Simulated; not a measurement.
# O6F2Cs6C2, r2SCAN: a self-consistent calculation at fixed positions

Program: an electronic-structure code (development build), plane waves with its own PAW datasets. The cell is a known structure type with other elements put in, then strained and with its atoms displaced. It was generated, and needn't be a real material.

## Input

Lengths are in Å, energies in eV and positions fractional. Keys for the starting density, mixing and convergence are left out.

```yaml
crystal:
  lattice:
    - [3.974884, 2.366409, 6.184643]
    - [-3.910144, 2.360294, 6.143719]
    - [0.027074, -4.459656, 6.061098]
  atoms:
    - { symbol: O, position: [0.917796, 0.732095, 0.615991] }
    - { symbol: O, position: [0.592856, 0.951552, 0.726864] }
    - { symbol: O, position: [0.747939, 0.604606, 0.924747] }
    - { symbol: O, position: [0.079332, 0.265262, 0.405602] }
    - { symbol: O, position: [0.413997, 0.069646, 0.276333] }
    - { symbol: O, position: [0.23278, 0.40194, 0.106583] }
    - { symbol: F, position: [0.99764, 0.985013, 0.997173] }
    - { symbol: F, position: [0.507203, 0.50514, 0.479125] }
    - { symbol: Cs, position: [0.308572, 0.74937, 0.180278] }
    - { symbol: Cs, position: [0.17948, 0.325404, 0.76256] }
    - { symbol: Cs, position: [0.753539, 0.191025, 0.32129] }
    - { symbol: Cs, position: [0.667088, 0.254466, 0.836864] }
    - { symbol: Cs, position: [0.842512, 0.675911, 0.241801] }
    - { symbol: Cs, position: [0.257646, 0.820561, 0.668093] }
    - { symbol: C, position: [0.738668, 0.743793, 0.767422] }
    - { symbol: C, position: [0.246131, 0.253794, 0.247202] }
kpoints:
  mp_grid: { grid: [3, 3, 3], shift: [0.5, 0.5, 0.5] }
magnetization:
  spin_polarized: false
scf:
  occupations: { method: methfessel_paxton, width: 0.0104 }
  lower_state_search: "off"
hamiltonian:
  pseudopotentials: { kind: paw }
  xc: r2scan
basis:
  ecutwfc: 500
```

## Result

- Free energy: -39659.1199 eV per cell, -2478.6950 eV per atom (its zero depends on the PAW datasets)
- Energy extrapolated to zero smearing: -39659.1199 eV per cell
- Valence electrons: 112
- k-points at the start of the run: 14
- Spin: not polarised

Electrons near each atom are the smooth valence density's integral over a sphere (radii in Å: O 0.95, F 0.96, Cs 1.40, C 1.06). The spheres may overlap, only waves up to 11 Å⁻¹ are summed, and the values aren't ionic charges.

| Atom | Electrons |
|---|---|
| O 1 | 5.94 |
| O 2 | 5.77 |
| O 3 | 6.14 |
| O 4 | 6.00 |
| O 5 | 5.82 |
| O 6 | 6.24 |
| F 7 | 6.75 |
| F 8 | 6.74 |
| Cs 9 | 6.72 |
| Cs 10 | 6.72 |
| Cs 11 | 6.73 |
| Cs 12 | 6.71 |
| Cs 13 | 6.75 |
| Cs 14 | 6.73 |
| C 15 | 5.90 |
| C 16 | 6.32 |

Long-wave Fourier components of the smooth valence density, as its integral over the cell times exp(-iG·r), in electrons:

| h k l | d, Å | Re | Im |
|---|---|---|---|
| 1 0 0 | 6.453 | 1.37 | -0.13 |
| 0 1 0 | 6.409 | -0.80 | 0.18 |
| 0 0 1 | 6.334 | 0.11 | -1.69 |
| 1 1 1 | 6.128 | -2.65 | 0.74 |
| 1 1 0 | 5.557 | -7.35 | 1.29 |
| 1 0 1 | 5.463 | -4.19 | 0.56 |
| 0 1 1 | 5.421 | -6.55 | 2.92 |
| 1 -1 0 | 3.942 | 9.37 | -1.27 |
| 1 0 -1 | 3.941 | 15.4 | 1.58 |
| 0 1 -1 | 3.937 | 12.3 | -0.98 |
| 2 1 1 | 3.855 | 30.9 | 0.19 |
| 1 2 1 | 3.822 | 30.8 | 1.31 |
| 1 1 2 | 3.760 | 32.2 | -1.29 |
| 1 1 -1 | 3.371 | 2.33 | 2.33 |

This state isn't known to be the ground state.
